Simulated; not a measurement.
# GaVFe2, PBE with spin-orbit coupling: a self-consistent calculation at fixed positions

Program: an electronic-structure code (development build), plane waves with its own PAW datasets. The cell is a known structure type with other elements put in, at an estimated volume. It was generated, and needn't be a real material.

## Input

Lengths are in Å, energies in eV and positions fractional. Keys for the starting density, mixing and convergence are left out.

```yaml
crystal:
  lattice:
    - [0.0, 2.924639, 2.924639]
    - [2.924639, 0.0, 2.924639]
    - [2.924639, 2.924639, 0.0]
  atoms:
    - { symbol: Ga, position: [0.0, 0.0, 0.0] }
    - { symbol: V, position: [0.5, 0.5, 0.5], spin: 2, spin_axis: [0.70711, 0.70711, 0.0] }
    - { symbol: Fe, position: [0.25, 0.25, 0.25], spin: 4, spin_axis: [0.70711, 0.70711, 0.0] }
    - { symbol: Fe, position: [0.75, 0.75, 0.75], spin: 4, spin_axis: [0.70711, 0.70711, 0.0] }
kpoints:
  mp_grid: { grid: [5, 5, 5], shift: [0.0, 0.0, 0.0] }
magnetization:
  noncollinear: true
  spin_orbit: true
scf:
  occupations: { method: fermi_dirac, width: 0.0746 }
hamiltonian:
  pseudopotentials: { kind: paw_fr }
  xc: pbe
basis:
  ecutwfc: 420
```

## Result

- Free energy: -15658.0357 eV per cell, -3914.5089 eV per atom (its zero depends on the PAW datasets)
- Energy extrapolated to zero smearing: -15658.0275 eV per cell
- Valence electrons: 58
- k-points at the start of the run: 27
- Spin: spinor wavefunctions, with every site's spin moment under 0.01 μB

Electrons near each atom are the smooth valence density's integral over a sphere (radii in Å: Ga 1.40, V 1.40, Fe 1.40). The spheres may overlap, only waves up to 11 Å⁻¹ are summed, and the values aren't ionic charges.

| Atom | Electrons |
|---|---|
| Ga 1 | 12.56 |
| V 2 | 12.48 |
| Fe 3 | 16.07 |
| Fe 4 | 16.07 |

Long-wave Fourier components of the smooth valence density, as its integral over the cell times exp(-iG·r), in electrons:

| h k l | d, Å | Re | Im |
|---|---|---|---|
| 0 0 1 | 3.377 | 0.66 | 0.00 |
| 0 1 0 | 3.377 | 0.66 | 0.00 |
| 1 0 0 | 3.377 | 0.66 | 0.00 |
| 1 1 1 | 3.377 | 0.66 | 0.00 |
| 0 1 1 | 2.925 | -5.48 | 0.00 |
| 1 0 1 | 2.925 | -5.48 | 0.00 |
| 1 1 0 | 2.925 | -5.48 | 0.00 |
| 0 1 -1 | 2.068 | 30.2 | 0.00 |
| 1 0 -1 | 2.068 | 30.2 | 0.00 |
| 1 1 2 | 2.068 | 30.2 | 0.00 |
| 1 2 1 | 2.068 | 30.2 | 0.00 |
| 1 -1 0 | 2.068 | 30.2 | 0.00 |
| 2 1 1 | 2.068 | 30.2 | 0.00 |
| 0 1 2 | 1.764 | 1.46 | 0.00 |

This state isn't known to be the ground state.
